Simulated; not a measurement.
# Cu4Si4Sr2, PBE: a self-consistent calculation at fixed positions

Program: an electronic-structure code (development build), plane waves with its own PAW datasets. The cell is strained, with displaced atoms. It was generated, and needn't be a real material.

## Input

Lengths are in Å, energies in eV and positions fractional. Keys for the starting density, mixing and convergence are left out.

```yaml
crystal:
  lattice:
    - [-2.063219, 6.148462, 4.972896]
    - [4.121874, 0.009166, -0.013466]
    - [2.081551, 2.048807, -4.964339]
  atoms:
    - { symbol: Cu, position: [0.373441, 0.290952, 0.887105] }
    - { symbol: Cu, position: [0.899107, 0.257057, 0.401992] }
    - { symbol: Cu, position: [0.135525, 0.743025, 0.625294] }
    - { symbol: Cu, position: [0.600917, 0.741731, 0.122916] }
    - { symbol: Si, position: [0.183225, 0.382829, 0.450731] }
    - { symbol: Si, position: [0.684112, 0.344836, 0.919919] }
    - { symbol: Si, position: [0.311709, 0.62339, 0.065448] }
    - { symbol: Si, position: [0.818158, 0.610014, 0.574591] }
    - { symbol: Sr, position: [0.00652, 0.041629, 0.996716] }
    - { symbol: Sr, position: [0.510376, 0.969752, 0.513863] }
kpoints:
  mp_grid: { grid: [3, 5, 4], shift: [0.0, 0.0, 0.0] }
magnetization:
  spin_polarized: false
scf:
  occupations: { method: fermi_dirac }
  lower_state_search: "off"
hamiltonian:
  pseudopotentials: { kind: paw }
  xc: pbe
basis:
  ecutwfc: 420
```

## Result

- Free energy: -36134.9916 eV per cell, -3613.4992 eV per atom (its zero depends on the PAW datasets)
- Energy extrapolated to zero smearing: -36134.9346 eV per cell
- Valence electrons: 112
- k-points at the start of the run: 31
- Spin: not polarised

Electrons near each atom are the smooth valence density's integral over a sphere (radii in Å: Cu 1.40, Si 1.40, Sr 1.40). The spheres may overlap, only waves up to 11 Å⁻¹ are summed, and the values aren't ionic charges.

| Atom | Electrons |
|---|---|
| Cu 1 | 18.89 |
| Cu 2 | 18.82 |
| Cu 3 | 18.90 |
| Cu 4 | 18.80 |
| Si 5 | 3.67 |
| Si 6 | 3.47 |
| Si 7 | 3.67 |
| Si 8 | 3.55 |
| Sr 9 | 8.22 |
| Sr 10 | 8.21 |

Long-wave Fourier components of the smooth valence density, as its integral over the cell times exp(-iG·r), in electrons:

| h k l | d, Å | Re | Im |
|---|---|---|---|
| 1 0 0 | 7.582 | -0.60 | -4.93 |
| 0 0 1 | 5.142 | -0.92 | 2.85 |
| 1 0 -1 | 4.960 | -53.4 | -3.35 |
| 1 -1 -1 | 3.815 | 13.2 | 1.28 |
| 0 1 0 | 3.797 | 0.14 | -0.21 |
| 2 0 0 | 3.791 | 13.9 | -1.18 |
| 1 0 1 | 3.785 | -1.25 | -0.37 |
| 0 1 1 | 3.630 | -1.29 | -2.82 |
| 1 -1 0 | 3.610 | 0.94 | 9.60 |
| 2 0 -1 | 3.574 | 1.57 | 7.51 |
| 2 -1 -1 | 3.222 | 0.25 | -7.92 |
| 1 1 0 | 3.215 | 3.18 | -3.66 |
| 1 1 1 | 2.913 | -42.8 | 6.13 |
| 2 -1 0 | 2.900 | -43.2 | -2.13 |

This state isn't known to be the ground state.
